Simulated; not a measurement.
# Li4H4Rh, r2SCAN: a self-consistent calculation at fixed positions

Program: an electronic-structure code (development build), plane waves with its own PAW datasets. The cell is a slab in vacuum. It was generated, and needn't be a real material.

## Input

Lengths are in Å, energies in eV and positions fractional. Keys for the starting density, mixing and convergence are left out.

```yaml
crystal:
  lattice:
    - [4.946462, 0.0, 0.0]
    - [0.938669, -4.823304, 0.0]
    - [0.0, 0.0, 19.77522595]
  atoms:
    - { symbol: Li, position: [0.909508, 0.366337, 0.57016926] }
    - { symbol: Li, position: [0.31016, 0.104886, 0.46437053] }
    - { symbol: Li, position: [0.771664, 0.363606, 0.42983074] }
    - { symbol: Li, position: [0.382871, 0.62726, 0.53926036] }
    - { symbol: H, position: [0.600539, 0.202228, 0.51283242] }
    - { symbol: H, position: [0.580132, 0.718258, 0.44883444] }
    - { symbol: H, position: [0.090034, 0.532337, 0.48985731] }
    - { symbol: H, position: [0.10928, 0.015905, 0.55119264] }
    - { symbol: Rh, position: [0.850633, 0.867873, 0.50261834] }
kpoints:
  mp_grid: { grid: [4, 4, 1], shift: [0.5, 0.5, 0.0] }
magnetization:
  spin_polarized: false
scf:
  occupations: { method: fermi_dirac, width: 0.0344 }
  lower_state_search: "off"
hamiltonian:
  pseudopotentials: { kind: paw }
  xc: r2scan
efield:
  axis: 3
  dipole_correction: true
  amplitude: -0.011
basis:
  ecutwfc: 500
```

## Result

- Free energy: -7300.6611 eV per cell, -811.1846 eV per atom (its zero depends on the PAW datasets)
- Energy extrapolated to zero smearing: -7300.6529 eV per cell
- Valence electrons: 33
- k-points at the start of the run: 8
- Spin: not polarised

Electrons near each atom are the smooth valence density's integral over a sphere (radii in Å: Li 1.40, H 0.66, Rh 1.40). The spheres may overlap, only waves up to 11 Å⁻¹ are summed, and the values aren't ionic charges.

| Atom | Electrons |
|---|---|
| Li 1 | 2.61 |
| Li 2 | 2.66 |
| Li 3 | 2.57 |
| Li 4 | 2.64 |
| H 5 | 0.65 |
| H 6 | 0.63 |
| H 7 | 0.65 |
| H 8 | 0.65 |
| Rh 9 | 16.19 |

Long-wave Fourier components of the smooth valence density, as its integral over the cell times exp(-iG·r), in electrons:

| h k l | d, Å | Re | Im |
|---|---|---|---|
| 0 0 1 | 19.775 | -31.8 | 0.36 |
| 0 0 2 | 9.888 | 28.4 | -0.69 |
| 0 0 3 | 6.592 | -23.7 | 0.94 |
| 0 0 4 | 4.944 | 18.6 | -1.12 |
| 1 0 0 | 4.855 | 8.05 | 11.2 |
| 0 1 0 | 4.823 | 7.07 | 7.63 |
| 1 0 1 | 4.715 | -7.46 | -9.95 |
| 1 0 -1 | 4.715 | -8.21 | -11.8 |
| 0 1 1 | 4.686 | -7.63 | -7.92 |
| 0 1 -1 | 4.686 | -6.74 | -7.58 |
| 1 0 2 | 4.358 | 6.59 | 8.26 |
| 1 0 -2 | 4.358 | 7.86 | 11.6 |
| 0 1 2 | 4.335 | 8.34 | 8.39 |
| 0 1 -2 | 4.335 | 6.61 | 7.72 |

This state isn't known to be the ground state.
